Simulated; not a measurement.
# Sr2F2N6Li6, a composed functional: a self-consistent calculation at fixed positions

Program: an electronic-structure code (development build), plane waves with its own PAW datasets. The cell is a known structure type with other elements put in, then strained and with its atoms displaced. It was generated, and needn't be a real material.

## Input

Lengths are in Å, energies in eV and positions fractional. Keys for the starting density, mixing and convergence are left out.

```yaml
crystal:
  lattice:
    - [5.933532, 0.014031, -0.005178]
    - [-2.954614, 5.131468, 0.037127]
    - [-2.968338, 1.749117, 6.392841]
  atoms:
    - { symbol: Sr, position: [0.332835, 0.664164, 0.010134] }
    - { symbol: Sr, position: [0.662528, 0.332824, 0.989501] }
    - { symbol: F, position: [0.072837, 0.941176, 0.200018] }
    - { symbol: F, position: [0.923862, 0.059659, 0.80128] }
    - { symbol: "N", position: [0.209875, 0.091613, 0.732129] }
    - { symbol: "N", position: [0.901282, 0.379458, 0.730513] }
    - { symbol: "N", position: [0.612892, 0.790918, 0.734712] }
    - { symbol: "N", position: [0.795212, 0.900522, 0.273363] }
    - { symbol: "N", position: [0.092635, 0.624125, 0.265767] }
    - { symbol: "N", position: [0.378994, 0.210598, 0.271427] }
    - { symbol: Li, position: [0.225333, 0.520089, 0.60823] }
    - { symbol: Li, position: [0.477944, 0.106211, 0.60825] }
    - { symbol: Li, position: [0.89665, 0.760323, 0.605902] }
    - { symbol: Li, position: [0.765088, 0.478779, 0.393838] }
    - { symbol: Li, position: [0.520726, 0.896402, 0.395023] }
    - { symbol: Li, position: [0.104384, 0.232589, 0.393592] }
kpoints:
  mp_grid: { grid: [4, 4, 3], shift: [0.5, 0.5, 0.0] }
magnetization:
  spin_polarized: false
scf:
  occupations: { method: fermi_dirac }
  lower_state_search: "off"
hamiltonian:
  pseudopotentials: { kind: paw }
  xc: { exchange: b88, correlation: vwn5 }
basis:
  ecutwfc: 420
```

## Result

- Free energy: -12426.1931 eV per cell, -776.6371 eV per atom (its zero depends on the PAW datasets)
- Energy extrapolated to zero smearing: -12426.0504 eV per cell
- Valence electrons: 82
- k-points at the start of the run: 24
- Spin: not polarised

Electrons near each atom are the smooth valence density's integral over a sphere (radii in Å: Sr 1.40, F 0.96, N 1.02, Li 1.40). The spheres may overlap, only waves up to 11 Å⁻¹ are summed, and the values aren't ionic charges.

| Atom | Electrons |
|---|---|
| Sr 1 | 8.14 |
| Sr 2 | 8.14 |
| F 3 | 6.56 |
| F 4 | 6.55 |
| N 5 | 4.60 |
| N 6 | 4.62 |
| N 7 | 4.61 |
| N 8 | 4.61 |
| N 9 | 4.61 |
| N 10 | 4.62 |
| Li 11 | 3.12 |
| Li 12 | 3.20 |
| Li 13 | 3.15 |
| Li 14 | 3.17 |
| Li 15 | 3.10 |
| Li 16 | 3.13 |

Long-wave Fourier components of the smooth valence density, as its integral over the cell times exp(-iG·r), in electrons:

| h k l | d, Å | Re | Im |
|---|---|---|---|
| 0 0 1 | 6.378 | 4.79 | 0.12 |
| 1 0 0 | 4.979 | 6.65 | -0.08 |
| 1 -1 -1 | 4.963 | 6.59 | 1.01 |
| 0 1 0 | 4.946 | 7.09 | 0.10 |
| 0 1 1 | 4.552 | 2.73 | 0.10 |
| 1 0 -1 | 4.524 | 3.29 | 0.27 |
| 1 -1 0 | 4.504 | 2.47 | -0.50 |
| 1 0 1 | 3.514 | -8.73 | -0.47 |
| 1 -1 -2 | 3.513 | -8.23 | -0.51 |
| 0 1 -1 | 3.478 | -7.74 | 0.01 |
| 0 0 2 | 3.189 | -17.0 | 0.40 |
| 0 1 2 | 3.089 | -10.4 | 0.31 |
| 1 0 -2 | 3.064 | -9.08 | 0.29 |
| 1 -1 1 | 3.055 | -10.3 | -0.38 |

This state isn't known to be the ground state.
